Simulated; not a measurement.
# Pd3Hf3, r2SCAN: a self-consistent calculation at fixed positions

Program: an electronic-structure code (development build), plane waves with its own PAW datasets. The system is an isolated atom, molecule or cluster in a periodic box.

## Input

Lengths are in Å, energies in eV and positions fractional. Keys for the starting density, mixing and convergence are left out.

```yaml
crystal:
  lattice:
    - [12.152036, 0.0, 0.0]
    - [0.0, 13.269469, 0.0]
    - [0.0, 0.0, 12.96297]
  atoms:
    - { symbol: Pd, position: [0.469716155, 0.49659432, 0.53154401] }
    - { symbol: Hf, position: [0.590486901, 0.322350813, 0.558477419] }
    - { symbol: Pd, position: [0.648007602, 0.495623876, 0.670027461] }
    - { symbol: Hf, position: [0.351992398, 0.677649187, 0.511221638] }
    - { symbol: Hf, position: [0.50854829, 0.50092794, 0.329972539] }
    - { symbol: Pd, position: [0.374679382, 0.334229185, 0.630570457] }
kpoints:
  mp_grid: { grid: [1, 1, 1], shift: [0.0, 0.0, 0.0] }
magnetization:
  spin_polarized: false
scf:
  occupations: { method: fermi_dirac }
  lower_state_search: "off"
hamiltonian:
  pseudopotentials: { kind: paw }
  xc: r2scan
basis:
  ecutwfc: 500
```

## Result

- Free energy: -68137.5951 eV per cell, -11356.2659 eV per atom (its zero depends on the PAW datasets)
- Energy extrapolated to zero smearing: -68137.3974 eV per cell
- Valence electrons: 132
- k-points at the start of the run: 1
- Spin: not polarised

Electrons near each atom are the smooth valence density's integral over a sphere (radii in Å: Pd 1.40, Hf 1.40). The spheres may overlap, only waves up to 11 Å⁻¹ are summed, and the values aren't ionic charges.

| Atom | Electrons |
|---|---|
| Pd 1 | 17.23 |
| Hf 2 | 23.61 |
| Pd 3 | 17.05 |
| Hf 4 | 23.57 |
| Hf 5 | 23.60 |
| Pd 6 | 17.06 |

Long-wave Fourier components of the smooth valence density, as its integral over the cell times exp(-iG·r), in electrons:

| h k l | d, Å | Re | Im |
|---|---|---|---|
| 0 1 0 | 13.270 | -91.7 | -15.9 |
| 0 0 1 | 12.963 | -98.6 | 20.5 |
| 1 0 0 | 12.152 | -101 | -7.00 |
| 0 1 1 | 9.273 | 81.8 | 1.20 |
| 0 1 -1 | 9.273 | 46.1 | 17.2 |
| 1 1 0 | 8.962 | 92.2 | 13.5 |
| 1 -1 0 | 8.962 | 54.1 | -19.1 |
| 1 0 1 | 8.866 | 70.5 | 3.20 |
| 1 0 -1 | 8.866 | 80.1 | 19.7 |
| 1 1 1 | 7.372 | -78.2 | -17.1 |
| 1 1 -1 | 7.372 | -65.4 | -12.0 |
| 1 -1 1 | 7.372 | -9.75 | 9.17 |
| 1 -1 -1 | 7.372 | -50.9 | 7.19 |
| 0 2 0 | 6.635 | 19.7 | 15.7 |

This state isn't known to be the ground state.
